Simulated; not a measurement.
# Sm6Tl5, r2SCAN: a self-consistent calculation at fixed positions

Program: an electronic-structure code (development build), plane waves with its own PAW datasets. The system is an isolated atom, molecule or cluster in a periodic box.

## Input

Lengths are in Å, energies in eV and positions fractional. Keys for the starting density, mixing and convergence are left out.

```yaml
crystal:
  lattice:
    - [13.136925, 0.0, 0.0]
    - [0.0, 14.211373, 0.0]
    - [0.0, 0.0, 13.277572]
  atoms:
    - { symbol: Sm, position: [0.467605534, 0.491796124, 0.417394458] }
    - { symbol: Tl, position: [0.482307464, 0.30761186, 0.283439289] }
    - { symbol: Tl, position: [0.528104677, 0.644239486, 0.579818229] }
    - { symbol: Sm, position: [0.278046053, 0.291486651, 0.404894047] }
    - { symbol: Tl, position: [0.266916352, 0.581691205, 0.332056224] }
    - { symbol: Tl, position: [0.627540763, 0.577442739, 0.264088959] }
    - { symbol: Tl, position: [0.382339365, 0.377862374, 0.597712644] }
    - { symbol: Sm, position: [0.733083648, 0.588348123, 0.476242741] }
    - { symbol: Sm, position: [0.544567417, 0.246736193, 0.497867721] }
    - { symbol: Sm, position: [0.368083568, 0.560376647, 0.735911041] }
    - { symbol: Sm, position: [0.527503974, 0.753263807, 0.370138483] }
kpoints:
  mp_grid: { grid: [1, 1, 1], shift: [0.0, 0.0, 0.0] }
magnetization:
  spin_polarized: false
scf:
  occupations: { method: fermi_dirac }
  lower_state_search: standard
hamiltonian:
  pseudopotentials: { kind: paw }
  xc: r2scan
total_charge: 1
basis:
  ecutwfc: 500
```

## Result

- Free energy: -106799.4983 eV per cell, -9709.0453 eV per atom (its zero depends on the PAW datasets)
- Energy extrapolated to zero smearing: -106799.0110 eV per cell
- Valence electrons: 160
- k-points at the start of the run: 1
- Spin: not polarised

Electrons near each atom are the smooth valence density's integral over a sphere (radii in Å: Sm 1.40, Tl 1.40). The spheres may overlap, only waves up to 11 Å⁻¹ are summed, and the values aren't ionic charges.

| Atom | Electrons |
|---|---|
| Sm 1 | 13.71 |
| Tl 2 | 11.30 |
| Tl 3 | 11.38 |
| Sm 4 | 13.68 |
| Tl 5 | 11.17 |
| Tl 6 | 11.29 |
| Tl 7 | 11.39 |
| Sm 8 | 13.67 |
| Sm 9 | 13.68 |
| Sm 10 | 13.67 |
| Sm 11 | 13.67 |

Long-wave Fourier components of the smooth valence density, as its integral over the cell times exp(-iG·r), in electrons:

| h k l | d, Å | Re | Im |
|---|---|---|---|
| 0 1 0 | 14.211 | -89.5 | -0.51 |
| 0 0 1 | 13.278 | -99.2 | -37.1 |
| 1 0 0 | 13.137 | -104 | -18.3 |
| 0 1 1 | 9.702 | 48.1 | 19.4 |
| 0 1 -1 | 9.702 | 52.3 | -7.14 |
| 1 1 0 | 9.647 | 29.0 | 14.3 |
| 1 -1 0 | 9.647 | 75.6 | 10.1 |
| 1 0 1 | 9.338 | 68.9 | 26.0 |
| 1 0 -1 | 9.338 | 57.3 | -14.3 |
| 1 1 1 | 7.804 | -14.4 | -0.29 |
| 1 1 -1 | 7.804 | -2.28 | -13.4 |
| 1 -1 1 | 7.804 | -59.1 | -12.6 |
| 1 -1 -1 | 7.804 | -36.5 | 15.3 |
| 0 2 0 | 7.106 | -8.14 | -24.6 |

This state isn't known to be the ground state.
